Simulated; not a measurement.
# Hg2AgHf, a composed functional: a self-consistent calculation at fixed positions

Program: an electronic-structure code (development build), plane waves with its own PAW datasets. The cell is a known structure type with other elements put in, then strained and with its atoms displaced. It was generated, and needn't be a real material.

## Input

Lengths are in Å, energies in eV and positions fractional. Keys for the starting density, mixing and convergence are left out.

```yaml
crystal:
  lattice:
    - [0.000886, 3.51687, 3.517638]
    - [3.513527, 0.000935, 3.517588]
    - [3.513128, 3.516422, 0.001334]
  atoms:
    - { symbol: Hg, position: [0.952613, 0.958318, 0.012103] }
    - { symbol: Hg, position: [0.793508, 0.707364, 0.700903] }
    - { symbol: Ag, position: [0.451729, 0.490773, 0.542584] }
    - { symbol: Hf, position: [0.248006, 0.216456, 0.331138] }
kpoints:
  mp_grid: { grid: [5, 5, 5], shift: [0.0, 0.0, 0.0] }
magnetization:
  spin_polarized: false
scf:
  occupations: { method: fermi_dirac }
  lower_state_search: "off"
hamiltonian:
  pseudopotentials: { kind: paw }
  xc: { exchange: pbe, correlation: pbe }
basis:
  ecutwfc: 420
```

## Result

- Free energy: -50937.8251 eV per cell, -12734.4563 eV per atom (its zero depends on the PAW datasets)
- Energy extrapolated to zero smearing: -50937.7960 eV per cell
- Valence electrons: 85
- k-points at the start of the run: 63
- Spin: not polarised

Electrons near each atom are the smooth valence density's integral over a sphere (radii in Å: Hg 1.40, Ag 1.40, Hf 1.40). The spheres may overlap, only waves up to 11 Å⁻¹ are summed, and the values aren't ionic charges.

| Atom | Electrons |
|---|---|
| Hg 1 | 18.72 |
| Hg 2 | 18.64 |
| Ag 3 | 18.12 |
| Hf 4 | 23.77 |

Long-wave Fourier components of the smooth valence density, as its integral over the cell times exp(-iG·r), in electrons:

| h k l | d, Å | Re | Im |
|---|---|---|---|
| 1 1 1 | 4.060 | 8.90 | 10.6 |
| 1 0 0 | 4.059 | 4.59 | -5.66 |
| 0 1 0 | 4.059 | -0.04 | -2.09 |
| 0 0 1 | 4.058 | -13.9 | -0.37 |
| 1 1 0 | 3.517 | -7.56 | 8.27 |
| 1 0 1 | 3.516 | -3.00 | 12.2 |
| 0 1 1 | 3.513 | -2.40 | -2.30 |
| 2 1 1 | 2.487 | 42.1 | 7.68 |
| 0 1 -1 | 2.486 | 41.6 | 16.3 |
| 1 2 1 | 2.486 | 41.9 | 13.1 |
| 1 1 2 | 2.485 | 39.0 | -2.53 |
| 1 -1 0 | 2.485 | 44.3 | -5.30 |
| 1 0 -1 | 2.485 | 40.3 | 11.4 |
| 2 2 1 | 2.121 | -7.14 | -1.57 |

This state isn't known to be the ground state.
